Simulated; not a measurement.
# GeAg2S4Sr, HSE06: a self-consistent calculation at fixed positions

Program: an electronic-structure code (development build), plane waves with its own PAW datasets. The cell is a known structure type with other elements put in, at an estimated volume. It was generated, and needn't be a real material.

## Input

Lengths are in Å, energies in eV and positions fractional. Keys for the starting density, mixing and convergence are left out.

```yaml
crystal:
  lattice:
    - [-3.421505, 3.421505, 4.017312]
    - [3.421505, -3.421505, 4.017312]
    - [3.421505, 3.421505, -4.017312]
  atoms:
    - { symbol: Ge, position: [0.5, 0.5, 0.0] }
    - { symbol: Ag, position: [0.75, 0.25, 0.5] }
    - { symbol: Ag, position: [0.25, 0.75, 0.5] }
    - { symbol: S, position: [0.5323, 0.5323, 0.3766] }
    - { symbol: S, position: [0.4677, 0.8443, 0.0] }
    - { symbol: S, position: [0.1557, 0.1557, 0.6234] }
    - { symbol: S, position: [0.8443, 0.4677, 0.0] }
    - { symbol: Sr, position: [0.0, 0.0, 0.0] }
kpoints:
  mp_grid: { grid: [2, 2, 2], shift: [0, 0, 0] }
magnetization:
  spin_polarized: false
scf:
  occupations: { method: fermi_dirac }
hamiltonian:
  pseudopotentials: { kind: paw }
  xc: hse06
basis:
  ecutwfc: 420
```

## Result

The hybrid ran on the mesh above. Its free energy and density were then corrected to a 4×4×4 mesh, by adding the change that a PBE run showed between the two meshes.

- Free energy: -26647.1202 eV per cell, -3330.8900 eV per atom (its zero depends on the PAW datasets)
- Valence electrons: 86
- k-points at the start of the run: 4
- Spin: not polarised

Electrons near each atom are the smooth valence density's integral over a sphere (radii in Å: Ge 1.40, Ag 1.40, S 1.32, Sr 1.40). The spheres may overlap, only waves up to 11 Å⁻¹ are summed, and the values aren't ionic charges.

| Atom | Electrons |
|---|---|
| Ge 1 | 13.38 |
| Ag 2 | 17.99 |
| Ag 3 | 17.99 |
| S 4 | 5.41 |
| S 5 | 5.41 |
| S 6 | 5.41 |
| S 7 | 5.41 |
| Sr 8 | 7.90 |

Long-wave Fourier components of the smooth valence density, as its integral over the cell times exp(-iG·r), in electrons:

| h k l | d, Å | Re | Im |
|---|---|---|---|
| 0 1 0 | 5.210 | -8.67 | 0.00 |
| 0 1 -1 | 5.210 | -8.67 | 0.00 |
| 1 0 0 | 5.210 | -8.67 | 0.00 |
| 1 0 -1 | 5.210 | -8.67 | 0.00 |
| 0 0 1 | 4.839 | -11.0 | 0.00 |
| 1 -1 0 | 4.839 | -11.0 | 0.00 |
| 1 1 -1 | 4.017 | -18.7 | 0.00 |
| 1 -1 1 | 3.421 | 33.9 | 0.00 |
| 1 -1 -1 | 3.421 | 33.9 | 0.00 |
| 0 2 -1 | 3.091 | 39.7 | 8.85 |
| 1 1 0 | 3.091 | 39.7 | -8.85 |
| 1 1 -2 | 3.091 | 39.7 | -8.85 |
| 2 0 -1 | 3.091 | 39.7 | 8.85 |
| 0 1 1 | 2.860 | -3.49 | 5.34 |

This state isn't known to be the ground state.
